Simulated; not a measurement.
# In5CoHo, PBE: a self-consistent calculation at fixed positions

Program: an electronic-structure code (development build), plane waves with its own PAW datasets. The cell is strained, with displaced atoms. It was generated, and needn't be a real material.

## Input

Lengths are in Å, energies in eV and positions fractional. Keys for the starting density, mixing and convergence are left out.

```yaml
crystal:
  lattice:
    - [4.440106, -0.02611, 0.001558]
    - [-0.02611, 4.44643, 0.014561]
    - [0.002539, 0.023732, 7.266175]
  atoms:
    - { symbol: In, position: [0.008106, 0.46344, 0.299261], spin: 0.0 }
    - { symbol: In, position: [0.504072, 0.983319, 0.306146], spin: 0.0 }
    - { symbol: In, position: [0.993588, 0.515138, 0.70143], spin: 0.0 }
    - { symbol: In, position: [0.484789, 0.005304, 0.683728], spin: 0.0 }
    - { symbol: Co, position: [0.011881, 0.01731, 0.496374], spin: 3.0 }
    - { symbol: In, position: [0.484244, 0.507069, 0.013679], spin: 0.0 }
    - { symbol: Ho, position: [0.989481, 0.001783, 0.020284], spin: -4.0 }
kpoints:
  mp_grid: { grid: [4, 4, 3], shift: [0.5, 0.0, 0.0] }
magnetization:
  spin_polarized: true
scf:
  occupations: { method: fermi_dirac }
hamiltonian:
  pseudopotentials: { kind: paw }
  xc: pbe
basis:
  ecutwfc: 420
```

## Result

- Free energy: -44435.6395 eV per cell, -6347.9485 eV per atom (its zero depends on the PAW datasets)
- Energy extrapolated to zero smearing: -44435.5459 eV per cell
- Valence electrons: 103
- k-points at the start of the run: 24
- Spin: collinear
- Total spin moment of the cell: about -3.5 μB

Electrons near each atom are the smooth valence density's integral over a sphere (radii in Å: In 1.40, Co 1.39, Ho 1.40). The spheres may overlap, only waves up to 11 Å⁻¹ are summed, and the values aren't ionic charges. The spin moments are the program's own, from other spheres that don't overlap.

| Atom | Electrons | Spin moment, μB |
|---|---|---|
| In 1 | 11.68 | 0.00 |
| In 2 | 11.70 | 0.01 |
| In 3 | 11.57 | 0.01 |
| In 4 | 11.62 | 0.00 |
| Co 5 | 16.88 | 0.01 |
| In 6 | 11.61 | 0.01 |
| Ho 7 | 19.06 | -3.51 |

Long-wave Fourier components of the smooth valence density, as its integral over the cell times exp(-iG·r), in electrons:

| h k l | d, Å | Re | Im |
|---|---|---|---|
| 0 0 1 | 7.266 | -1.26 | -4.08 |
| 0 1 0 | 4.446 | 21.8 | -1.97 |
| 1 0 0 | 4.440 | 21.6 | -1.77 |
| 0 1 1 | 3.804 | -10.6 | 0.01 |
| 1 0 1 | 3.790 | -6.05 | 0.21 |
| 1 0 -1 | 3.787 | -6.55 | 2.76 |
| 0 1 -1 | 3.781 | -7.29 | 3.84 |
| 0 0 2 | 3.633 | 10.3 | -5.48 |
| 1 -1 0 | 3.160 | 3.60 | 3.79 |
| 1 1 0 | 3.123 | 3.17 | -3.26 |
| 1 -1 -1 | 2.902 | 12.7 | 3.99 |
| 1 -1 1 | 2.894 | 22.4 | -1.27 |
| 1 1 1 | 2.875 | 16.1 | 1.53 |
| 1 1 -1 | 2.864 | 19.4 | 6.53 |

This state isn't known to be the ground state. An open f shell has many self-consistent states, and a run often ends in a higher one.
